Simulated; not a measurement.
# Lu2N6C3, PBE: a self-consistent calculation at fixed positions

Program: an electronic-structure code (development build), plane waves with its own PAW datasets. The cell is strained, with displaced atoms. It was generated, and needn't be a real material.

## Input

Lengths are in Å, energies in eV and positions fractional. Keys for the starting density, mixing and convergence are left out.

```yaml
crystal:
  lattice:
    - [3.228845, 1.921167, 4.901973]
    - [-3.10298, 1.815177, 4.860522]
    - [-0.028857, -3.77875, 4.896944]
  atoms:
    - { symbol: Lu, position: [0.174965, 0.177115, 0.17355] }
    - { symbol: Lu, position: [0.82766, 0.830816, 0.831634] }
    - { symbol: "N", position: [0.814555, 0.40501, 0.999071] }
    - { symbol: "N", position: [0.004602, 0.813735, 0.41202] }
    - { symbol: "N", position: [0.404542, 0.01366, 0.820377] }
    - { symbol: "N", position: [0.989241, 0.597243, 0.178675] }
    - { symbol: "N", position: [0.589808, 0.171423, 0.993917] }
    - { symbol: "N", position: [0.186286, 0.995028, 0.590322] }
    - { symbol: C, position: [0.297173, 0.000209, 0.706701] }
    - { symbol: C, position: [0.696028, 0.300942, 0.000898] }
    - { symbol: C, position: [0.000816, 0.697814, 0.292914] }
kpoints:
  mp_grid: { grid: [4, 4, 4], shift: [0.0, 0.5, 0.0] }
magnetization:
  spin_polarized: false
scf:
  occupations: { method: fermi_dirac }
  lower_state_search: "off"
hamiltonian:
  pseudopotentials: { kind: paw }
  xc: pbe
basis:
  ecutwfc: 420
```

## Result

- Free energy: -32528.8095 eV per cell, -2957.1645 eV per atom (its zero depends on the PAW datasets)
- Energy extrapolated to zero smearing: -32528.8095 eV per cell
- Valence electrons: 92
- k-points at the start of the run: 32
- Spin: not polarised

Electrons near each atom are the smooth valence density's integral over a sphere (radii in Å: Lu 1.40, N 1.02, C 1.06). The spheres may overlap, only waves up to 11 Å⁻¹ are summed, and the values aren't ionic charges.

| Atom | Electrons |
|---|---|
| Lu 1 | 22.91 |
| Lu 2 | 22.92 |
| N 3 | 5.51 |
| N 4 | 5.33 |
| N 5 | 5.42 |
| N 6 | 5.56 |
| N 7 | 5.36 |
| N 8 | 5.41 |
| C 9 | 5.39 |
| C 10 | 5.39 |
| C 11 | 5.44 |

Long-wave Fourier components of the smooth valence density, as its integral over the cell times exp(-iG·r), in electrons:

| h k l | d, Å | Re | Im |
|---|---|---|---|
| 0 0 1 | 5.278 | 27.2 | -0.06 |
| 1 0 0 | 5.247 | 25.9 | -0.20 |
| 0 1 0 | 5.080 | 26.3 | -0.50 |
| 1 1 1 | 4.886 | -29.7 | 2.25 |
| 1 1 0 | 4.459 | -24.9 | 1.02 |
| 0 1 1 | 4.431 | -23.0 | 0.87 |
| 1 0 1 | 4.401 | -23.9 | 0.67 |
| 1 0 -1 | 3.283 | 23.1 | 21.2 |
| 0 1 -1 | 3.188 | 23.0 | -20.7 |
| 1 -1 0 | 3.164 | 23.0 | -20.2 |
| 1 1 2 | 3.082 | -9.06 | 0.95 |
| 2 1 1 | 3.079 | -8.64 | 0.89 |
| 1 2 1 | 3.020 | -9.72 | 1.20 |
| 1 1 -1 | 2.768 | 3.42 | -0.18 |

This state isn't known to be the ground state.
